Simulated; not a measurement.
# Sr6Mo3Fe3O18, r2SCAN +U: a self-consistent calculation at fixed positions

Program: an electronic-structure code (development build), plane waves with its own PAW datasets. The cell is a slab in vacuum. It was generated, and needn't be a real material.

## Input

Lengths are in Å, energies in eV and positions fractional. Keys for the starting density, mixing and convergence are left out.

```yaml
crystal:
  lattice:
    - [5.772393, 0.0, 0.0]
    - [3.130052, -9.162397, 0.0]
    - [0.0, 0.0, 20.020662]
  atoms:
    - { symbol: Sr, position: [0.473525, 0.138862, 0.095651] }
    - { symbol: Sr, position: [0.753536, 0.613672, 0.228883] }
    - { symbol: Sr, position: [0.996155, 0.078748, 0.340241] }
    - { symbol: Sr, position: [0.843178, 0.416197, 0.048672] }
    - { symbol: Sr, position: [0.130503, 0.882968, 0.160992] }
    - { symbol: Sr, position: [0.365175, 0.348072, 0.285405] }
    - { symbol: Mo, position: [0.659099, 0.8061, 0.071731], spin: 2.0 }
    - { symbol: Mo, position: [0.919924, 0.253266, 0.192666], spin: 2.0 }
    - { symbol: Mo, position: [0.183708, 0.704961, 0.31329], spin: 2.0 }
    - { symbol: Fe, position: [0.029584, 0.05556, 0.020145], spin: 4.0 }
    - { symbol: Fe, position: [0.285516, 0.507464, 0.132351], spin: 4.0 }
    - { symbol: Fe, position: [0.530067, 0.013943, 0.237228], spin: 4.0 }
    - { symbol: O, position: [0.334631, 0.42617, 0.055123] }
    - { symbol: O, position: [0.595271, 0.912184, 0.160011] }
    - { symbol: O, position: [0.893215, 0.379364, 0.281384] }
    - { symbol: O, position: [0.980319, 0.150606, 0.094043] }
    - { symbol: O, position: [0.2366, 0.601325, 0.219743] }
    - { symbol: O, position: [0.552713, 0.076814, 0.327413] }
    - { symbol: O, position: [0.489282, 0.631697, 0.096453] }
    - { symbol: O, position: [0.727086, 0.124837, 0.22091] }
    - { symbol: O, position: [0.962584, 0.5764, 0.329737] }
    - { symbol: O, position: [0.978499, 0.655459, 0.109461] }
    - { symbol: O, position: [0.223078, 0.107226, 0.224492] }
    - { symbol: O, position: [0.498857, 0.58018, 0.335935] }
    - { symbol: O, position: [0.860173, 0.934209, 0.03834] }
    - { symbol: O, position: [0.12676, 0.364668, 0.162422] }
    - { symbol: O, position: [0.362856, 0.85689, 0.281388] }
    - { symbol: O, position: [0.356122, 0.900456, 0.035924] }
    - { symbol: O, position: [0.571426, 0.40429, 0.165216] }
    - { symbol: O, position: [0.877614, 0.835424, 0.271586] }
kpoints:
  mp_grid: { grid: [4, 2, 1], shift: [0.5, 0.5, 0.0] }
magnetization:
  spin_polarized: true
scf:
  occupations: { method: gaussian, width: 0.0172 }
hamiltonian:
  pseudopotentials: { kind: paw }
  xc: r2scan
  hubbard:
    projectors: all-electron-ortho-atomic
    sites: [{ species: Mo, l: d, u_eff: 2.48 }]
basis:
  ecutwfc: 500
```

## Result

- Free energy: -59927.4782 eV per cell, -1997.5826 eV per atom (its zero depends on the PAW datasets)
- Energy extrapolated to zero smearing: -59927.4782 eV per cell
- Valence electrons: 258
- k-points at the start of the run: 4
- Spin: collinear

Electrons near each atom are the smooth valence density's integral over a sphere (radii in Å: Sr 1.40, Mo 1.40, Fe 1.40, O 0.95). The spheres may overlap, only waves up to 11 Å⁻¹ are summed, and the values aren't ionic charges. The spin moments are the program's own, from other spheres that don't overlap.

| Atom | Electrons | Spin moment, μB |
|---|---|---|
| Sr 1 | 8.04 | 0.01 |
| Sr 2 | 8.11 | 0.00 |
| Sr 3 | 7.95 | 0.00 |
| Sr 4 | 7.98 | 0.01 |
| Sr 5 | 8.00 | 0.00 |
| Sr 6 | 8.00 | 0.00 |
| Mo 7 | 12.88 | 0.83 |
| Mo 8 | 12.93 | -0.72 |
| Mo 9 | 12.77 | -0.32 |
| Fe 10 | 16.38 | -2.98 |
| Fe 11 | 17.08 | 2.87 |
| Fe 12 | 16.93 | 3.31 |
| O 13 | 5.66 | 0.12 |
| O 14 | 5.79 | 0.05 |
| O 15 | 5.59 | 0.06 |
| O 16 | 5.80 | -0.15 |
| O 17 | 5.69 | 0.03 |
| O 18 | 5.60 | 0.21 |
| O 19 | 5.61 | 0.08 |
| O 20 | 5.77 | 0.15 |
| O 21 | 5.52 | 0.43 |
| O 22 | 5.67 | -0.02 |
| O 23 | 5.86 | 0.12 |
| O 24 | 5.60 | 0.08 |
| O 25 | 5.73 | -0.16 |
| O 26 | 5.76 | 0.11 |
| O 27 | 5.59 | 0.10 |
| O 28 | 5.74 | -0.13 |
| O 29 | 5.75 | 0.08 |
| O 30 | 5.64 | 0.10 |

Long-wave Fourier components of the smooth valence density, as the integral over the cell of the density times exp(-iG·r), in electrons:

| h k l | d, Å | Re | Im |
|---|---|---|---|
| 0 0 1 | 20.021 | 88.4 | -187 |
| 0 0 2 | 10.010 | -56.9 | -69.8 |
| 0 1 0 | 9.162 | 13.8 | 2.10 |
| 0 1 1 | 8.331 | 11.9 | -6.08 |
| 0 1 -1 | 8.331 | 9.35 | -1.88 |
| 0 1 2 | 6.759 | 0.64 | 6.07 |
| 0 1 -2 | 6.759 | 15.9 | -1.21 |
| 0 0 3 | 6.674 | 13.2 | -3.54 |
| 1 1 0 | 5.546 | 4.57 | 4.16 |
| 1 0 0 | 5.462 | 6.21 | -8.88 |
| 0 1 3 | 5.394 | 25.6 | 24.2 |
| 0 1 -3 | 5.394 | 11.0 | 4.13 |
| 1 1 1 | 5.345 | 12.5 | -3.31 |
| 1 1 -1 | 5.345 | -7.14 | -9.79 |

This state isn't known to be the ground state.
